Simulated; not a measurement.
# WSr2S6Co, HSE06: a self-consistent calculation at fixed positions

Program: an electronic-structure code (development build), plane waves with its own PAW datasets. The cell is a known structure type with other elements put in, at an estimated volume. It was generated, and needn't be a real material.

## Input

Lengths are in Å, energies in eV and positions fractional. Keys for the starting density, mixing and convergence are left out.

```yaml
crystal:
  lattice:
    - [0.0, 4.665393, 4.665393]
    - [4.665393, 0.0, 4.665393]
    - [4.665393, 4.665393, 0.0]
  atoms:
    - { symbol: W, position: [0.0, 0.0, 0.0] }
    - { symbol: Sr, position: [0.25, 0.25, 0.25] }
    - { symbol: Sr, position: [0.75, 0.75, 0.75] }
    - { symbol: S, position: [0.75, 0.25, 0.25] }
    - { symbol: S, position: [0.25, 0.75, 0.25] }
    - { symbol: S, position: [0.25, 0.75, 0.75] }
    - { symbol: S, position: [0.75, 0.25, 0.75] }
    - { symbol: S, position: [0.25, 0.25, 0.75] }
    - { symbol: S, position: [0.75, 0.75, 0.25] }
    - { symbol: Co, position: [0.5, 0.5, 0.5] }
kpoints:
  mp_grid: { grid: [2, 2, 2], shift: [0, 0, 0] }
magnetization:
  spin_polarized: false
scf:
  occupations: { method: fermi_dirac, width: 0.0313 }
hamiltonian:
  pseudopotentials: { kind: paw }
  xc: hse06
basis:
  ecutwfc: 420
```

## Result

The hybrid ran on the mesh above. Its free energy and density were then corrected to a 4×4×4 mesh, by adding the change that a PBE run showed between the two meshes.

- Free energy: -28026.8888 eV per cell, -2802.6889 eV per atom (its zero depends on the PAW datasets)
- Valence electrons: 87
- k-points at the start of the run: 3
- Spin: not polarised

Electrons near each atom are the smooth valence density's integral over a sphere (radii in Å: W 1.40, Sr 1.40, S 1.32, Co 1.39). The spheres may overlap, only waves up to 11 Å⁻¹ are summed, and the values aren't ionic charges.

| Atom | Electrons |
|---|---|
| W 1 | 12.56 |
| Sr 2 | 7.92 |
| Sr 3 | 7.92 |
| S 4 | 5.51 |
| S 5 | 5.51 |
| S 6 | 5.51 |
| S 7 | 5.51 |
| S 8 | 5.51 |
| S 9 | 5.51 |
| Co 10 | 16.80 |

Long-wave Fourier components of the smooth valence density, as its integral over the cell times exp(-iG·r), in electrons:

| h k l | d, Å | Re | Im |
|---|---|---|---|
| 0 0 1 | 5.387 | -4.18 | 0.00 |
| 0 1 0 | 5.387 | -4.18 | 0.00 |
| 1 0 0 | 5.387 | -4.18 | 0.00 |
| 1 1 1 | 5.387 | -4.18 | 0.00 |
| 0 1 1 | 4.665 | 20.1 | 0.00 |
| 1 0 1 | 4.665 | 20.1 | 0.00 |
| 1 1 0 | 4.665 | 20.1 | 0.00 |
| 0 1 -1 | 3.299 | 24.8 | 0.00 |
| 1 0 -1 | 3.299 | 24.8 | 0.00 |
| 1 1 2 | 3.299 | 24.8 | 0.00 |
| 1 -1 0 | 3.299 | 24.8 | 0.00 |
| 1 2 1 | 3.299 | 24.8 | 0.00 |
| 2 1 1 | 3.299 | 24.8 | 0.00 |
| 0 1 2 | 2.813 | -5.57 | 0.00 |

This state isn't known to be the ground state.
